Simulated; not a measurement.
# AgDy3, PBE: a self-consistent calculation at fixed positions

Program: an electronic-structure code (development build), plane waves with its own PAW datasets. The cell is a known structure type with other elements put in, at an estimated volume. It was generated, and needn't be a real material.

## Input

Lengths are in Å, energies in eV and positions fractional. Keys for the starting density, mixing and convergence are left out.

```yaml
crystal:
  lattice:
    - [0.0, 3.865509, 3.865509]
    - [3.865509, 0.0, 3.865509]
    - [3.865509, 3.865509, 0.0]
  atoms:
    - { symbol: Ag, position: [0.0, 0.0, 0.0] }
    - { symbol: Dy, position: [0.25, 0.25, 0.25] }
    - { symbol: Dy, position: [0.75, 0.75, 0.75] }
    - { symbol: Dy, position: [0.5, 0.5, 0.5] }
kpoints:
  mp_grid: { grid: [4, 4, 4], shift: [0.0, 0.0, 0.0] }
magnetization:
  spin_polarized: false
scf:
  occupations: { method: gaussian, width: 0.0103 }
  lower_state_search: "off"
hamiltonian:
  pseudopotentials: { kind: paw }
  xc: pbe
basis:
  ecutwfc: 420
```

## Result

- Free energy: -39394.8698 eV per cell, -9848.7174 eV per atom (its zero depends on the PAW datasets)
- Energy extrapolated to zero smearing: -39394.8648 eV per cell
- Valence electrons: 79
- k-points at the start of the run: 8
- Spin: not polarised

Electrons near each atom are the smooth valence density's integral over a sphere (radii in Å: Ag 1.40, Dy 1.40). The spheres may overlap, only waves up to 11 Å⁻¹ are summed, and the values aren't ionic charges.

| Atom | Electrons |
|---|---|
| Ag 1 | 17.97 |
| Dy 2 | 17.88 |
| Dy 3 | 17.88 |
| Dy 4 | 17.97 |

Long-wave Fourier components of the smooth valence density, as its integral over the cell times exp(-iG·r), in electrons:

| h k l | d, Å | Re | Im |
|---|---|---|---|
| 0 1 0 | 4.463 | -0.06 | 0.00 |
| 1 0 0 | 4.463 | -0.06 | 0.00 |
| 1 1 1 | 4.463 | -0.06 | 0.00 |
| 0 0 1 | 4.463 | -0.06 | 0.00 |
| 1 -1 0 | 2.733 | 47.2 | 0.00 |
| 0 1 -1 | 2.733 | 47.2 | 0.00 |
| 1 0 -1 | 2.733 | 47.2 | 0.00 |
| 1 2 1 | 2.733 | 47.2 | 0.00 |
| 2 1 1 | 2.733 | 47.2 | 0.00 |
| 1 1 2 | 2.733 | 47.2 | 0.00 |
| 1 2 0 | 2.331 | -0.34 | 0.00 |
| 2 1 0 | 2.331 | -0.34 | 0.00 |
| 2 2 1 | 2.331 | -0.34 | 0.00 |
| 0 2 1 | 2.331 | -0.34 | 0.00 |

A later search on this cell and these settings reached a state 7.7 meV per atom lower, so the state above isn't the ground state.
